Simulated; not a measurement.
# F6SnCu, r2SCAN: a self-consistent calculation at fixed positions

Program: an electronic-structure code (development build), plane waves with its own PAW datasets. The cell matches entry 8103869 of the Crystallography Open Database, at 1.017 times its volume per atom.

## Input

Lengths are in Å, energies in eV and positions fractional. Keys for the starting density, mixing and convergence are left out.

```yaml
crystal:
  lattice:
    - [5.53478876, 0.0, 0.0]
    - [-2.27734984, 4.60181025, 0.0]
    - [-0.23273671, -3.0869799, 4.2937811]
  atoms:
    - { symbol: F, position: [0.748, 0.118, 0.871], spin: 0.0 }
    - { symbol: F, position: [0.252, 0.882, 0.129], spin: 0.0 }
    - { symbol: F, position: [0.737, 0.876, 0.266], spin: 0.0 }
    - { symbol: F, position: [0.263, 0.124, 0.734], spin: 0.0 }
    - { symbol: Sn, position: [0.5, 0.0, 0.5], spin: 0.0 }
    - { symbol: Cu, position: [0.0, 0.0, 0.0], spin: 1.0 }
    - { symbol: F, position: [0.25, 0.497, 0.364], spin: 0.0 }
    - { symbol: F, position: [0.75, 0.503, 0.636], spin: 0.0 }
kpoints:
  mp_grid: { grid: [4, 5, 4], shift: [0.5, 0.0, 0.5] }
magnetization:
  spin_polarized: true
scf:
  occupations: { method: fermi_dirac }
hamiltonian:
  pseudopotentials: { kind: paw }
  xc: r2scan
basis:
  ecutwfc: 500
```

## Result

- Free energy: -17529.9900 eV per cell, -2191.2488 eV per atom (its zero depends on the PAW datasets)
- Energy extrapolated to zero smearing: -17529.9873 eV per cell
- Valence electrons: 75
- k-points at the start of the run: 40
- Spin: collinear
- Total spin moment of the cell: about 1.0 μB

Electrons near each atom are the smooth valence density's integral over a sphere (radii in Å: F 0.96, Sn 1.40, Cu 1.40). The spheres may overlap, only waves up to 11 Å⁻¹ are summed, and the values aren't ionic charges. The spin moments are the program's own, from other spheres that don't overlap.

| Atom | Electrons | Spin moment, μB |
|---|---|---|
| F 1 | 6.77 | 0.04 |
| F 2 | 6.77 | 0.04 |
| F 3 | 6.77 | 0.01 |
| F 4 | 6.77 | 0.01 |
| Sn 5 | 12.86 | 0.00 |
| Cu 6 | 18.57 | 0.81 |
| F 7 | 6.77 | 0.04 |
| F 8 | 6.77 | 0.04 |

Long-wave Fourier components of the smooth valence density, as its integral over the cell times exp(-iG·r), in electrons:

| h k l | d, Å | Re | Im |
|---|---|---|---|
| 1 0 0 | 4.656 | 4.86 | 0.00 |
| 0 1 -1 | 4.340 | 5.07 | 0.00 |
| 0 0 1 | 4.294 | 5.28 | 0.00 |
| 1 -1 0 | 4.235 | 5.90 | 0.00 |
| 1 0 -1 | 3.897 | 31.0 | 0.00 |
| 0 1 0 | 3.736 | 30.2 | 0.00 |
| 1 -1 1 | 3.734 | 30.0 | 0.00 |
| 1 1 -1 | 2.809 | 18.1 | 0.00 |
| 2 -1 0 | 2.751 | 15.6 | 0.00 |
| 1 0 1 | 2.723 | 16.1 | 0.00 |
| 0 1 -2 | 2.644 | 9.05 | 0.00 |
| 1 -1 -1 | 2.597 | 5.06 | 0.00 |
| 1 -2 1 | 2.566 | 5.69 | 0.00 |
| 2 0 -1 | 2.427 | 8.28 | 0.00 |

This state isn't known to be the ground state.
